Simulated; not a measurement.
# Ta2O6Ag2, a composed functional: a self-consistent calculation at fixed positions

Program: an electronic-structure code (development build), plane waves with its own PAW datasets. The cell is disordered. It was generated, and needn't be a real material.

## Input

Lengths are in Å, energies in eV and positions fractional. Keys for the starting density, mixing and convergence are left out.

```yaml
crystal:
  lattice:
    - [5.166998, 0.397404, -0.148092]
    - [0.38626, 4.853642, 0.281592]
    - [-0.286258, 0.346951, 5.134713]
  atoms:
    - { symbol: Ta, position: [0.872453, 0.730798, 0.139977] }
    - { symbol: Ta, position: [0.070043, 0.218454, 0.559938] }
    - { symbol: O, position: [0.603312, 0.334549, 0.353125] }
    - { symbol: O, position: [0.569479, 0.467537, 0.942631] }
    - { symbol: O, position: [0.549567, 0.270817, 0.683202] }
    - { symbol: O, position: [0.342816, 0.633523, 0.129885] }
    - { symbol: O, position: [0.102298, 0.72233, 0.70184] }
    - { symbol: O, position: [0.894362, 0.222255, 0.033097] }
    - { symbol: Ag, position: [0.486994, 0.7336, 0.526954] }
    - { symbol: Ag, position: [0.340243, 0.133372, 0.090714] }
kpoints:
  mp_grid: { grid: [4, 4, 4], shift: [0.0, 0.0, 0.0] }
magnetization:
  spin_polarized: false
scf:
  occupations: { method: cold, width: 0.0504 }
  lower_state_search: "off"
hamiltonian:
  pseudopotentials: { kind: paw }
  xc: { exchange: slater, correlation: pbe }
basis:
  ecutwfc: 420
```

## Result

- Free energy: -37269.6308 eV per cell, -3726.9631 eV per atom (its zero depends on the PAW datasets)
- Energy extrapolated to zero smearing: -37269.6305 eV per cell
- Valence electrons: 100
- k-points at the start of the run: 36
- Spin: not polarised

Electrons near each atom are the smooth valence density's integral over a sphere (radii in Å: Ta 1.40, O 0.95, Ag 1.40). The spheres may overlap, only waves up to 11 Å⁻¹ are summed, and the values aren't ionic charges.

| Atom | Electrons |
|---|---|
| Ta 1 | 10.60 |
| Ta 2 | 10.58 |
| O 3 | 5.40 |
| O 4 | 5.43 |
| O 5 | 5.39 |
| O 6 | 5.40 |
| O 7 | 5.36 |
| O 8 | 5.39 |
| Ag 9 | 18.16 |
| Ag 10 | 18.16 |

Long-wave Fourier components of the smooth valence density, as its integral over the cell times exp(-iG·r), in electrons:

| h k l | d, Å | Re | Im |
|---|---|---|---|
| 1 0 0 | 5.098 | -17.8 | -9.48 |
| 0 0 1 | 5.092 | 1.63 | -7.40 |
| 0 1 0 | 4.776 | -2.22 | -2.67 |
| 1 1 0 | 3.813 | 1.89 | -12.7 |
| 1 0 -1 | 3.795 | 5.33 | -4.08 |
| 0 1 1 | 3.743 | 2.80 | -13.9 |
| 1 0 1 | 3.437 | 5.07 | 0.40 |
| 0 1 -1 | 3.271 | 4.77 | -7.99 |
| 1 -1 0 | 3.230 | 7.69 | -5.58 |
| 1 1 1 | 3.102 | -7.89 | 20.8 |
| 1 1 -1 | 3.005 | -8.61 | 3.07 |
| 1 -1 -1 | 2.939 | 9.73 | -16.5 |
| 1 -1 1 | 2.556 | -1.85 | -21.4 |
| 2 0 0 | 2.549 | 16.3 | 7.70 |

This state isn't known to be the ground state.
